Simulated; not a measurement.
# Ba2Ti2O6, r2SCAN +U: a self-consistent calculation at fixed positions

Program: an electronic-structure code (development build), plane waves with its own PAW datasets. The cell matches entry 5910149 of the Crystallography Open Database, at 1.044 times its volume per atom.

## Input

Lengths are in Å, energies in eV and positions fractional. Keys for the starting density, mixing and convergence are left out.

```yaml
crystal:
  lattice:
    - [4.02807499, 0.0, 0.0]
    - [0.0, 4.02807499, 0.0]
    - [0.0, 0.0, 8.05614998]
  atoms:
    - { symbol: Ba, position: [0.0, 0.0, 0.0] }
    - { symbol: Ba, position: [0.0, 0.0, 0.5] }
    - { symbol: Ti, position: [0.5, 0.5, 0.25] }
    - { symbol: Ti, position: [0.5, 0.5, 0.75] }
    - { symbol: O, position: [0.5, 0.5, 0.0] }
    - { symbol: O, position: [0.5, 0.5, 0.5] }
    - { symbol: O, position: [0.0, 0.5, 0.25] }
    - { symbol: O, position: [0.0, 0.5, 0.75] }
    - { symbol: O, position: [0.5, 0.0, 0.25] }
    - { symbol: O, position: [0.5, 0.0, 0.75] }
kpoints:
  mp_grid: { grid: [5, 5, 3], shift: [0.0, 0.0, 0.5] }
magnetization:
  spin_polarized: false
scf:
  occupations: { method: fermi_dirac, width: 0.0303 }
hamiltonian:
  pseudopotentials: { kind: paw }
  xc: r2scan
  hubbard:
    projectors: all-electron-ortho-atomic
    sites: [{ species: Ti, l: d, u_eff: 3.42 }]
basis:
  ecutwfc: 500
```

## Result

- Free energy: -20361.7701 eV per cell, -2036.1770 eV per atom (its zero depends on the PAW datasets)
- Energy extrapolated to zero smearing: -20361.7701 eV per cell
- Valence electrons: 80
- k-points at the start of the run: 12
- Spin: not polarised

Electrons near each atom are the smooth valence density's integral over a sphere (radii in Å: Ba 1.40, Ti 1.40, O 0.95). The spheres may overlap, only waves up to 11 Å⁻¹ are summed, and the values aren't ionic charges.

| Atom | Electrons |
|---|---|
| Ba 1 | 7.44 |
| Ba 2 | 7.44 |
| Ti 3 | 11.43 |
| Ti 4 | 11.43 |
| O 5 | 5.75 |
| O 6 | 5.75 |
| O 7 | 5.75 |
| O 8 | 5.75 |
| O 9 | 5.75 |
| O 10 | 5.75 |

Eigenvalues of the Hubbard occupation matrices (for one spin):

- Ti 3 3d: 0.16 0.16 0.17 0.28 0.28
- Ti 4 3d: 0.16 0.16 0.17 0.28 0.28

Long-wave Fourier components of the smooth valence density, as its integral over the cell times exp(-iG·r), in electrons:

| h k l | d, Å | Re | Im |
|---|---|---|---|
| 0 0 2 | 4.028 | -16.9 | 0.00 |
| 0 1 0 | 4.028 | -16.9 | 0.00 |
| 1 0 0 | 4.028 | -16.9 | 0.00 |
| 0 1 2 | 2.848 | 10.9 | 0.00 |
| 0 1 -2 | 2.848 | 10.9 | 0.00 |
| 1 0 2 | 2.848 | 10.9 | 0.00 |
| 1 0 -2 | 2.848 | 10.9 | 0.00 |
| 1 1 0 | 2.848 | 10.9 | 0.00 |
| 1 -1 0 | 2.848 | 10.9 | 0.00 |
| 1 1 2 | 2.326 | 14.5 | 0.00 |
| 1 1 -2 | 2.326 | 14.5 | 0.00 |
| 1 -1 2 | 2.326 | 14.5 | 0.00 |
| 1 -1 -2 | 2.326 | 14.5 | 0.00 |
| 0 0 4 | 2.014 | 30.0 | 0.00 |

This state isn't known to be the ground state.
